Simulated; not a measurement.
# SiBaF6, a composed functional: a self-consistent calculation at fixed positions

Program: an electronic-structure code (development build), plane waves with its own PAW datasets. The cell is strained, with displaced atoms. It was generated, and needn't be a real material.

## Input

Lengths are in Å, energies in eV and positions fractional. Keys for the starting density, mixing and convergence are left out.

```yaml
crystal:
  lattice:
    - [4.918759, -0.01161, -0.012576]
    - [-0.693507, 4.843284, -0.00152]
    - [-0.692451, -0.780994, 4.849293]
  atoms:
    - { symbol: Si, position: [0.000874, 0.996014, 0.994436] }
    - { symbol: Ba, position: [0.499931, 0.490902, 0.496749] }
    - { symbol: F, position: [0.744667, 0.749246, 0.077921] }
    - { symbol: F, position: [0.086155, 0.747199, 0.743203] }
    - { symbol: F, position: [0.737416, 0.092978, 0.73752] }
    - { symbol: F, position: [0.259103, 0.264195, 0.916151] }
    - { symbol: F, position: [0.256307, 0.917373, 0.253567] }
    - { symbol: F, position: [0.918665, 0.253858, 0.262237] }
kpoints:
  mp_grid: { grid: [4, 4, 4], shift: [0.5, 0.0, 0.0] }
magnetization:
  spin_polarized: false
scf:
  occupations: { method: gaussian, width: 0.1781 }
  lower_state_search: "off"
hamiltonian:
  pseudopotentials: { kind: paw }
  xc: { exchange: { pbe: 0.75, rpw86: 0.25 }, correlation: pbe }
basis:
  ecutwfc: 420
```

## Result

- Free energy: -11473.8623 eV per cell, -1434.2328 eV per atom (its zero depends on the PAW datasets)
- Energy extrapolated to zero smearing: -11473.8623 eV per cell
- Valence electrons: 56
- k-points at the start of the run: 32
- Spin: not polarised

Electrons near each atom are the smooth valence density's integral over a sphere (radii in Å: Si 1.40, Ba 1.40, F 0.96). The spheres may overlap, only waves up to 11 Å⁻¹ are summed, and the values aren't ionic charges.

| Atom | Electrons |
|---|---|
| Si 1 | 5.73 |
| Ba 2 | 7.27 |
| F 3 | 6.75 |
| F 4 | 6.75 |
| F 5 | 6.72 |
| F 6 | 6.73 |
| F 7 | 6.74 |
| F 8 | 6.73 |

Long-wave Fourier components of the smooth valence density, as the integral over the cell of the density times exp(-iG·r), in electrons:

| h k l | d, Å | Re | Im |
|---|---|---|---|
| 0 0 1 | 4.847 | 5.74 | 0.14 |
| 1 0 0 | 4.801 | 5.70 | -0.18 |
| 0 1 0 | 4.779 | 6.02 | -0.66 |
| 1 0 -1 | 3.732 | 5.14 | -0.06 |
| 0 1 -1 | 3.713 | 4.92 | 1.12 |
| 1 -1 0 | 3.710 | 4.89 | -0.22 |
| 1 0 1 | 3.161 | 3.55 | -0.58 |
| 0 1 1 | 3.160 | 3.84 | 0.44 |
| 1 1 0 | 3.136 | 4.16 | 0.67 |
| 1 -1 -1 | 2.950 | 7.14 | 0.48 |
| 1 -1 1 | 2.942 | 7.88 | -0.39 |
| 1 1 -1 | 2.933 | 6.88 | 0.14 |
| 0 0 2 | 2.424 | -11.5 | 0.09 |
| 1 1 1 | 2.410 | -27.6 | 0.35 |

This state isn't known to be the ground state.
